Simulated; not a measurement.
# K2F8Pb2, a composed functional: a self-consistent calculation at fixed positions

Program: an electronic-structure code (development build), plane waves with its own PAW datasets. The cell is a known structure type with other elements put in, then strained and with its atoms displaced. It was generated, and needn't be a real material.

## Input

Lengths are in Å, energies in eV and positions fractional. Keys for the starting density, mixing and convergence are left out.

```yaml
crystal:
  lattice:
    - [-1.2e-05, 6.146134, 0.000158]
    - [6.146406, -1.2e-05, -0.000614]
    - [3.073749, 3.072919, -5.529996]
  atoms:
    - { symbol: K, position: [0.238891, 0.218996, 0.505419] }
    - { symbol: K, position: [0.768842, 0.747105, 0.500222] }
    - { symbol: F, position: [0.750396, 0.269101, 0.760156] }
    - { symbol: F, position: [0.279311, 0.483442, 0.741209] }
    - { symbol: F, position: [0.467753, 0.963028, 0.760819] }
    - { symbol: F, position: [0.972106, 0.769489, 0.761059] }
    - { symbol: F, position: [0.710212, 0.525727, 0.234987] }
    - { symbol: F, position: [0.222326, 0.727904, 0.227519] }
    - { symbol: F, position: [0.025304, 0.231382, 0.239804] }
    - { symbol: F, position: [0.512456, 0.005127, 0.250081] }
    - { symbol: Pb, position: [0.506121, 0.997902, 0.014113] }
    - { symbol: Pb, position: [0.008626, 0.513953, 0.987241] }
kpoints:
  mp_grid: { grid: [4, 4, 3], shift: [0.0, 0.0, 0.5] }
magnetization:
  spin_polarized: false
scf:
  occupations: { method: fermi_dirac }
  lower_state_search: "off"
hamiltonian:
  pseudopotentials: { kind: paw }
  xc: { exchange: { rpw86: 0.3, slater: 0.7 }, correlation: lda }
basis:
  ecutwfc: 420
```

## Result

- Free energy: -32954.9549 eV per cell, -2746.2462 eV per atom (its zero depends on the PAW datasets)
- Energy extrapolated to zero smearing: -32954.8951 eV per cell
- Valence electrons: 102
- k-points at the start of the run: 26
- Spin: not polarised

Electrons near each atom are the smooth valence density's integral over a sphere (radii in Å: K 1.40, F 0.96, Pb 1.40). The spheres may overlap, only waves up to 11 Å⁻¹ are summed, and the values aren't ionic charges.

| Atom | Electrons |
|---|---|
| K 1 | 7.84 |
| K 2 | 7.84 |
| F 3 | 6.82 |
| F 4 | 6.77 |
| F 5 | 6.71 |
| F 6 | 6.86 |
| F 7 | 6.74 |
| F 8 | 6.77 |
| F 9 | 6.76 |
| F 10 | 6.93 |
| Pb 11 | 13.56 |
| Pb 12 | 13.18 |

Long-wave Fourier components of the smooth valence density, as its integral over the cell times exp(-iG·r), in electrons:

| h k l | d, Å | Re | Im |
|---|---|---|---|
| 0 0 1 | 5.530 | 10.3 | 0.23 |
| 0 1 1 | 5.373 | -1.03 | -0.03 |
| 1 0 0 | 5.372 | -0.36 | -0.92 |
| 1 0 1 | 5.372 | -0.96 | 1.38 |
| 0 1 0 | 5.372 | 1.02 | 2.91 |
| 1 -1 0 | 4.346 | -24.0 | -1.64 |
| 1 1 1 | 4.346 | -25.0 | 2.34 |
| 1 -1 -1 | 3.417 | -29.9 | 1.05 |
| 1 1 2 | 3.417 | -29.1 | 0.03 |
| 1 1 0 | 3.417 | -26.9 | -0.27 |
| 1 -1 1 | 3.417 | -28.1 | 0.44 |
| 0 1 2 | 3.162 | 1.27 | -0.40 |
| 1 0 -1 | 3.162 | -0.34 | -0.53 |
| 1 0 2 | 3.161 | 0.38 | 2.32 |

This state isn't known to be the ground state.
